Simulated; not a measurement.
# Au2ZnO2, r2SCAN: a self-consistent calculation at fixed positions

Program: an electronic-structure code (development build), plane waves with its own PAW datasets. The cell is a known structure type with other elements put in, at an estimated volume. It was generated, and needn't be a real material.

## Input

Lengths are in Å, energies in eV and positions fractional. Keys for the starting density, mixing and convergence are left out.

```yaml
crystal:
  lattice:
    - [0.0, 3.39976, 0.0]
    - [3.39976, 0.0, 0.0]
    - [1.69988, 1.69988, -5.701085]
  atoms:
    - { symbol: Au, position: [0.3409, 0.3409, 0.3182] }
    - { symbol: Au, position: [0.6591, 0.6591, 0.6818] }
    - { symbol: Zn, position: [0.0, 0.0, 0.0] }
    - { symbol: O, position: [0.1449, 0.1449, 0.7102] }
    - { symbol: O, position: [0.8551, 0.8551, 0.2898] }
kpoints:
  mp_grid: { grid: [6, 6, 3], shift: [0.0, 0.0, 0.5] }
magnetization:
  spin_polarized: false
scf:
  occupations: { method: fermi_dirac }
  lower_state_search: "off"
hamiltonian:
  pseudopotentials: { kind: paw }
  xc: r2scan
basis:
  ecutwfc: 500
```

## Result

- Free energy: -30783.3694 eV per cell, -6156.6739 eV per atom (its zero depends on the PAW datasets)
- Energy extrapolated to zero smearing: -30783.3532 eV per cell
- Valence electrons: 62
- k-points at the start of the run: 34
- Spin: not polarised

Electrons near each atom are the smooth valence density's integral over a sphere (radii in Å: Au 1.40, Zn 1.40, O 0.95). The spheres may overlap, only waves up to 11 Å⁻¹ are summed, and the values aren't ionic charges.

| Atom | Electrons |
|---|---|
| Au 1 | 17.75 |
| Au 2 | 17.75 |
| Zn 3 | 13.01 |
| O 4 | 5.75 |
| O 5 | 5.75 |

Long-wave Fourier components of the smooth valence density, as its integral over the cell times exp(-iG·r), in electrons:

| h k l | d, Å | Re | Im |
|---|---|---|---|
| 0 0 1 | 5.701 | -5.78 | 0.00 |
| 0 1 0 | 3.258 | 0.79 | 0.00 |
| 0 1 1 | 3.258 | 0.79 | 0.00 |
| 1 0 0 | 3.258 | 0.79 | 0.00 |
| 1 0 1 | 3.258 | 0.79 | 0.00 |
| 0 0 2 | 2.850 | -14.2 | 0.00 |
| 0 1 2 | 2.534 | 20.1 | 0.00 |
| 0 1 -1 | 2.534 | 20.1 | 0.00 |
| 1 0 2 | 2.534 | 20.1 | 0.00 |
| 1 0 -1 | 2.534 | 20.1 | 0.00 |
| 1 1 1 | 2.404 | 33.6 | 0.00 |
| 1 -1 0 | 2.404 | 33.6 | 0.00 |
| 1 1 0 | 2.215 | -1.64 | 0.00 |
| 1 1 2 | 2.215 | -1.64 | 0.00 |

This state isn't known to be the ground state.
